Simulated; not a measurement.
# Li4Se2, PBE0: a self-consistent calculation at fixed positions

Program: an electronic-structure code (development build), plane waves with its own PAW datasets. The cell is strained, with displaced atoms. It was generated, and needn't be a real material.

## Input

Lengths are in Å, energies in eV and positions fractional. Keys for the starting density, mixing and convergence are left out.

```yaml
crystal:
  lattice:
    - [-2.994604, 0.026506, 2.986739]
    - [2.928545, -0.036268, 2.92068]
    - [-0.062774, 5.937067, -0.009762]
  atoms:
    - { symbol: Li, position: [0.043334, 0.497972, 0.245769] }
    - { symbol: Li, position: [0.517413, 0.923357, 0.748428] }
    - { symbol: Li, position: [0.971132, 0.507161, 0.826863] }
    - { symbol: Li, position: [0.51544, 0.9688, 0.264626] }
    - { symbol: Se, position: [0.045205, 0.025968, 0.02103] }
    - { symbol: Se, position: [0.463668, 0.470806, 0.505076] }
kpoints:
  mp_grid: { grid: [3, 3, 2], shift: [0, 0, 0] }
magnetization:
  spin_polarized: false
scf:
  occupations: { method: gaussian, width: 0.1178 }
hamiltonian:
  pseudopotentials: { kind: paw }
  xc: pbe0
basis:
  ecutwfc: 420
```

## Result

The hybrid ran on the mesh above. Its free energy and density were then corrected to a 4×4×3 mesh, by adding the change that a PBE run showed between the two meshes.

- Free energy: -11767.6259 eV per cell, -1961.2710 eV per atom (its zero depends on the PAW datasets)
- Valence electrons: 44
- k-points at the start of the run: 10
- Spin: not polarised

Electrons near each atom are the smooth valence density's integral over a sphere (radii in Å: Li 1.40, Se 1.40). The spheres may overlap, only waves up to 11 Å⁻¹ are summed, and the values aren't ionic charges.

| Atom | Electrons |
|---|---|
| Li 1 | 2.99 |
| Li 2 | 2.81 |
| Li 3 | 2.85 |
| Li 4 | 2.89 |
| Se 5 | 15.23 |
| Se 6 | 15.16 |

Long-wave Fourier components of the smooth valence density, as its integral over the cell times exp(-iG·r), in electrons:

| h k l | d, Å | Re | Im |
|---|---|---|---|
| 0 0 1 | 5.936 | 0.77 | -1.74 |
| 1 0 0 | 4.229 | -0.27 | -6.45 |
| 0 1 0 | 4.136 | -0.23 | -3.00 |
| 1 0 1 | 3.465 | 23.0 | -2.56 |
| 1 0 -1 | 3.424 | 25.3 | 1.57 |
| 0 1 -1 | 3.421 | 23.0 | 2.09 |
| 0 1 1 | 3.366 | 21.1 | -1.63 |
| 0 0 2 | 2.968 | 14.8 | -1.82 |
| 1 -1 0 | 2.961 | 14.8 | 0.86 |
| 1 1 0 | 2.953 | 12.6 | -0.99 |
| 1 -1 1 | 2.672 | -0.61 | -2.50 |
| 1 1 -1 | 2.648 | -1.32 | -7.70 |
| 1 1 1 | 2.640 | -0.46 | -8.92 |
| 1 -1 -1 | 2.627 | -0.99 | -1.28 |

This state isn't known to be the ground state.
